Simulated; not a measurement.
# In2Er2, PBE: a self-consistent calculation at fixed positions

Program: an electronic-structure code (development build), plane waves with its own PAW datasets. The cell is strained, with displaced atoms. It was generated, and needn't be a real material.

## Input

Lengths are in Å, energies in eV and positions fractional. Keys for the starting density, mixing and convergence are left out.

```yaml
crystal:
  lattice:
    - [7.44269, 0.005613, -0.000621]
    - [0.002806, 3.666313, 0.000928]
    - [-0.000311, 0.000928, 3.690405]
  atoms:
    - { symbol: In, position: [0.265247, 0.445004, 0.535205] }
    - { symbol: In, position: [0.764097, 0.453952, 0.494044] }
    - { symbol: Er, position: [0.025048, 0.029109, 0.025512], spin: 3.0 }
    - { symbol: Er, position: [0.501452, 0.01312, 0.017779], spin: 3.0 }
kpoints:
  mp_grid: { grid: [3, 5, 5], shift: [0.5, 0.5, 0.5] }
magnetization:
  spin_polarized: true
scf:
  occupations: { method: fermi_dirac, width: 0.0319 }
hamiltonian:
  pseudopotentials: { kind: paw }
  xc: pbe
basis:
  ecutwfc: 420
```

## Result

- Free energy: -35371.7067 eV per cell, -8842.9267 eV per atom (its zero depends on the PAW datasets)
- Energy extrapolated to zero smearing: -35371.6781 eV per cell
- Valence electrons: 70
- k-points at the start of the run: 38
- Spin: collinear
- Total spin moment of the cell: about 5.1 μB

Electrons near each atom are the smooth valence density's integral over a sphere (radii in Å: In 1.40, Er 1.40). The spheres may overlap, only waves up to 11 Å⁻¹ are summed, and the values aren't ionic charges. The spin moments are the program's own, from other spheres that don't overlap.

| Atom | Electrons | Spin moment, μB |
|---|---|---|
| In 1 | 11.64 | 0.00 |
| In 2 | 11.55 | -0.01 |
| Er 3 | 19.98 | 2.51 |
| Er 4 | 19.98 | 2.50 |

Long-wave Fourier components of the smooth valence density, as its integral over the cell times exp(-iG·r), in electrons:

| h k l | d, Å | Re | Im |
|---|---|---|---|
| 1 0 0 | 7.443 | -0.33 | -2.98 |
| 2 0 0 | 3.721 | 14.3 | -2.07 |
| 0 0 1 | 3.690 | 14.6 | -2.80 |
| 0 1 0 | 3.666 | 15.3 | -9.90 |
| 1 0 -1 | 3.307 | -2.00 | -1.53 |
| 1 0 1 | 3.306 | 1.50 | -3.35 |
| 1 1 0 | 3.291 | -1.22 | -3.81 |
| 1 -1 0 | 3.287 | 0.52 | -0.93 |
| 2 0 -1 | 2.621 | 39.1 | -2.00 |
| 2 0 1 | 2.620 | 37.3 | -11.3 |
| 2 1 0 | 2.614 | 37.6 | -5.83 |
| 2 -1 0 | 2.610 | 37.6 | -7.21 |
| 0 1 1 | 2.602 | 37.9 | -3.99 |
| 0 1 -1 | 2.600 | 38.0 | 5.25 |

This state isn't known to be the ground state. An open f shell has many self-consistent states, and a run often ends in a higher one.
